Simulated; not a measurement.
# Pr4Ge6Li4, PBE: a self-consistent calculation at fixed positions

Program: an electronic-structure code (development build), plane waves with its own PAW datasets. The cell is strained, with displaced atoms. It was generated, and needn't be a real material.

## Input

Lengths are in Å, energies in eV and positions fractional. Keys for the starting density, mixing and convergence are left out.

```yaml
crystal:
  lattice:
    - [4.597065, -0.003464, -0.00502]
    - [2.305831, -9.361831, 0.079772]
    - [0.007808, 0.060746, -7.305103]
  atoms:
    - { symbol: Pr, position: [0.417136, 0.129803, 0.795725] }
    - { symbol: Pr, position: [0.578535, 0.881506, 0.265241] }
    - { symbol: Pr, position: [0.527405, 0.693372, 0.781726] }
    - { symbol: Pr, position: [0.334238, 0.298674, 0.24843] }
    - { symbol: Ge, position: [0.045854, 0.906066, 0.897923] }
    - { symbol: Ge, position: [0.926805, 0.168151, 0.429021] }
    - { symbol: Ge, position: [0.909157, 0.159447, 0.101441] }
    - { symbol: Ge, position: [0.049245, 0.887659, 0.580247] }
    - { symbol: Ge, position: [0.239648, 0.44896, 0.676543] }
    - { symbol: Ge, position: [0.742666, 0.543935, 0.261446] }
    - { symbol: Li, position: [0.232749, 0.624035, 0.400572] }
    - { symbol: Li, position: [0.808963, 0.37196, 0.934863] }
    - { symbol: Li, position: [0.844795, 0.404166, 0.581326] }
    - { symbol: Li, position: [0.157012, 0.651719, 0.041019] }
kpoints:
  mp_grid: { grid: [4, 2, 3], shift: [0.5, 0.0, 0.5] }
magnetization:
  spin_polarized: false
scf:
  occupations: { method: fermi_dirac }
  lower_state_search: "off"
hamiltonian:
  pseudopotentials: { kind: paw }
  xc: pbe
basis:
  ecutwfc: 420
```

## Result

- Free energy: -54329.9261 eV per cell, -3880.7090 eV per atom (its zero depends on the PAW datasets)
- Energy extrapolated to zero smearing: -54328.9913 eV per cell
- Valence electrons: 148
- k-points at the start of the run: 12
- Spin: not polarised

Electrons near each atom are the smooth valence density's integral over a sphere (radii in Å: Pr 1.40, Ge 1.40, Li 1.40). The spheres may overlap, only waves up to 11 Å⁻¹ are summed, and the values aren't ionic charges.

| Atom | Electrons |
|---|---|
| Pr 1 | 10.38 |
| Pr 2 | 10.34 |
| Pr 3 | 10.47 |
| Pr 4 | 10.49 |
| Ge 5 | 13.09 |
| Ge 6 | 12.97 |
| Ge 7 | 13.13 |
| Ge 8 | 12.95 |
| Ge 9 | 12.91 |
| Ge 10 | 12.82 |
| Li 11 | 2.87 |
| Li 12 | 2.82 |
| Li 13 | 3.25 |
| Li 14 | 2.76 |

Long-wave Fourier components of the smooth valence density, as its integral over the cell times exp(-iG·r), in electrons:

| h k l | d, Å | Re | Im |
|---|---|---|---|
| 0 1 0 | 9.359 | 10.6 | -7.54 |
| 0 0 1 | 7.304 | -4.13 | -1.10 |
| 0 1 -1 | 5.807 | 21.0 | -3.59 |
| 0 1 1 | 5.711 | -7.29 | 4.60 |
| 0 2 0 | 4.679 | 1.09 | 1.90 |
| 1 1 0 | 4.466 | 17.5 | -6.13 |
| 1 0 0 | 4.463 | 18.6 | -1.75 |
| 0 2 -1 | 3.971 | 8.62 | -14.6 |
| 0 2 1 | 3.910 | -17.3 | -0.01 |
| 1 0 1 | 3.819 | 21.5 | 4.11 |
| 1 1 -1 | 3.814 | 17.9 | -9.18 |
| 1 1 1 | 3.807 | -16.3 | 3.25 |
| 1 0 -1 | 3.798 | -30.4 | 3.83 |
| 1 2 0 | 3.704 | 22.8 | 6.68 |

This state isn't known to be the ground state.
